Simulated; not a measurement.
# Br6Cs2NaTb, PBE: a self-consistent calculation at fixed positions

Program: an electronic-structure code (development build), plane waves with its own PAW datasets. The cell is a known structure type with other elements put in, then strained and with its atoms displaced. It was generated, and needn't be a real material.

## Input

Lengths are in Å, energies in eV and positions fractional. Keys for the starting density, mixing and convergence are left out.

```yaml
crystal:
  lattice:
    - [-0.196593, 5.605779, 5.27319]
    - [5.421248, -0.052181, 5.128779]
    - [5.406698, 5.446818, -0.037631]
  atoms:
    - { symbol: Br, position: [0.743848, 0.254782, 0.272924] }
    - { symbol: Br, position: [0.255672, 0.795839, 0.237883] }
    - { symbol: Br, position: [0.2705, 0.725717, 0.773845] }
    - { symbol: Br, position: [0.756703, 0.263597, 0.777961] }
    - { symbol: Br, position: [0.22946, 0.328231, 0.724782] }
    - { symbol: Br, position: [0.731386, 0.761056, 0.283047] }
    - { symbol: Cs, position: [0.274524, 0.204821, 0.28477] }
    - { symbol: Cs, position: [0.703756, 0.767873, 0.776168] }
    - { symbol: Na, position: [0.510728, 0.508592, 0.433154] }
    - { symbol: Tb, position: [0.000253, 0.998919, 0.996515] }
kpoints:
  mp_grid: { grid: [3, 3, 3], shift: [0.5, 0.5, 0.5] }
magnetization:
  spin_polarized: false
scf:
  occupations: { method: fermi_dirac }
  lower_state_search: "off"
hamiltonian:
  pseudopotentials: { kind: paw }
  xc: pbe
basis:
  ecutwfc: 420
```

## Result

- Free energy: -39481.7095 eV per cell, -3948.1709 eV per atom (its zero depends on the PAW datasets)
- Energy extrapolated to zero smearing: -39481.2584 eV per cell
- Valence electrons: 88
- k-points at the start of the run: 14
- Spin: not polarised

Electrons near each atom are the smooth valence density's integral over a sphere (radii in Å: Br 1.40, Cs 1.40, Na 1.40, Tb 1.40). The spheres may overlap, only waves up to 11 Å⁻¹ are summed, and the values aren't ionic charges.

| Atom | Electrons |
|---|---|
| Br 1 | 6.17 |
| Br 2 | 6.17 |
| Br 3 | 6.12 |
| Br 4 | 6.16 |
| Br 5 | 6.13 |
| Br 6 | 6.18 |
| Cs 7 | 6.70 |
| Cs 8 | 6.69 |
| Na 9 | 8.70 |
| Tb 10 | 16.88 |

Long-wave Fourier components of the smooth valence density, as its integral over the cell times exp(-iG·r), in electrons:

| h k l | d, Å | Re | Im |
|---|---|---|---|
| 1 0 0 | 6.451 | 4.50 | 0.35 |
| 0 1 0 | 6.221 | 8.64 | 1.10 |
| 0 0 1 | 6.212 | 7.98 | -2.92 |
| 1 1 1 | 6.152 | 9.27 | -2.08 |
| 1 0 1 | 5.549 | 22.0 | 4.51 |
| 0 1 1 | 5.507 | 21.2 | -0.31 |
| 1 1 0 | 5.217 | 22.1 | -3.26 |
| 1 -1 0 | 3.984 | 20.4 | 2.56 |
| 1 0 -1 | 3.852 | 20.3 | -3.45 |
| 2 1 1 | 3.837 | 21.1 | 3.92 |
| 1 1 2 | 3.837 | 19.9 | 6.74 |
| 0 1 -1 | 3.765 | 20.8 | 3.47 |
| 1 2 1 | 3.726 | 20.9 | 3.16 |
| 2 0 1 | 3.388 | 8.50 | -1.15 |

This state isn't known to be the ground state.
